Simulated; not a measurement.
# Nb6Pb2, PBE: a self-consistent calculation at fixed positions

Program: an electronic-structure code (development build), plane waves with its own PAW datasets. The cell is a crystal's, with a point defect. It was generated, and needn't be a real material.

## Input

Lengths are in Å, energies in eV and positions fractional. Keys for the starting density, mixing and convergence are left out.

```yaml
crystal:
  lattice:
    - [5.505172, -0.000955, -0.028456]
    - [-0.000955, 5.371698, -0.014274]
    - [-0.028456, -0.014274, 5.432312]
  atoms:
    - { symbol: Nb, position: [0.270827, 0.059294, 0.455756], spin: 1.0 }
    - { symbol: Nb, position: [0.447768, 0.772603, 0.963759], spin: 1.0 }
    - { symbol: Nb, position: [0.781161, 0.008062, 0.532089], spin: 1.0 }
    - { symbol: Nb, position: [0.568301, 0.313582, 0.029491], spin: 1.0 }
    - { symbol: Nb, position: [0.032307, 0.431685, 0.769332], spin: 1.0 }
    - { symbol: Pb, position: [0.078789, 0.527702, 0.346822] }
    - { symbol: Pb, position: [0.989554, 0.979837, 0.976985] }
    - { symbol: Nb, position: [0.494342, 0.530299, 0.545171], spin: 1.0 }
kpoints:
  mp_grid: { grid: [3, 4, 4], shift: [0.0, 0.5, 0.5] }
magnetization:
  spin_polarized: true
scf:
  occupations: { method: cold, width: 0.027 }
hamiltonian:
  pseudopotentials: { kind: paw }
  xc: pbe
basis:
  ecutwfc: 420
```

## Result

- Free energy: -51120.2152 eV per cell, -6390.0269 eV per atom (its zero depends on the PAW datasets)
- Energy extrapolated to zero smearing: -51120.2156 eV per cell
- Valence electrons: 106
- k-points at the start of the run: 24
- Spin: collinear, with every site's spin moment under 0.01 μB

Electrons near each atom are the smooth valence density's integral over a sphere (radii in Å: Nb 1.40, Pb 1.40). The spheres may overlap, only waves up to 11 Å⁻¹ are summed, and the values aren't ionic charges.

| Atom | Electrons |
|---|---|
| Nb 1 | 11.42 |
| Nb 2 | 11.45 |
| Nb 3 | 11.36 |
| Nb 4 | 11.33 |
| Nb 5 | 11.62 |
| Pb 6 | 12.56 |
| Pb 7 | 12.42 |
| Nb 8 | 11.57 |

Long-wave Fourier components of the smooth valence density, as the integral over the cell of the density times exp(-iG·r), in electrons:

| h k l | d, Å | Re | Im |
|---|---|---|---|
| 1 0 0 | 5.505 | 2.15 | -6.28 |
| 0 0 1 | 5.432 | -3.94 | 5.47 |
| 0 1 0 | 5.372 | -2.16 | -2.63 |
| 1 0 -1 | 3.887 | 2.35 | 3.26 |
| 1 0 1 | 3.847 | -7.04 | 4.83 |
| 1 -1 0 | 3.845 | 1.07 | 8.69 |
| 1 1 0 | 3.844 | 7.84 | 2.44 |
| 0 1 -1 | 3.830 | 3.22 | 3.15 |
| 0 1 1 | 3.809 | 3.48 | 1.40 |
| 1 1 -1 | 3.154 | 6.65 | -5.29 |
| 1 -1 -1 | 3.144 | 7.37 | -6.60 |
| 1 -1 1 | 3.133 | -10.0 | -1.52 |
| 1 1 1 | 3.122 | 16.6 | -1.38 |
| 2 0 0 | 2.752 | 19.7 | -3.66 |

This state isn't known to be the ground state.
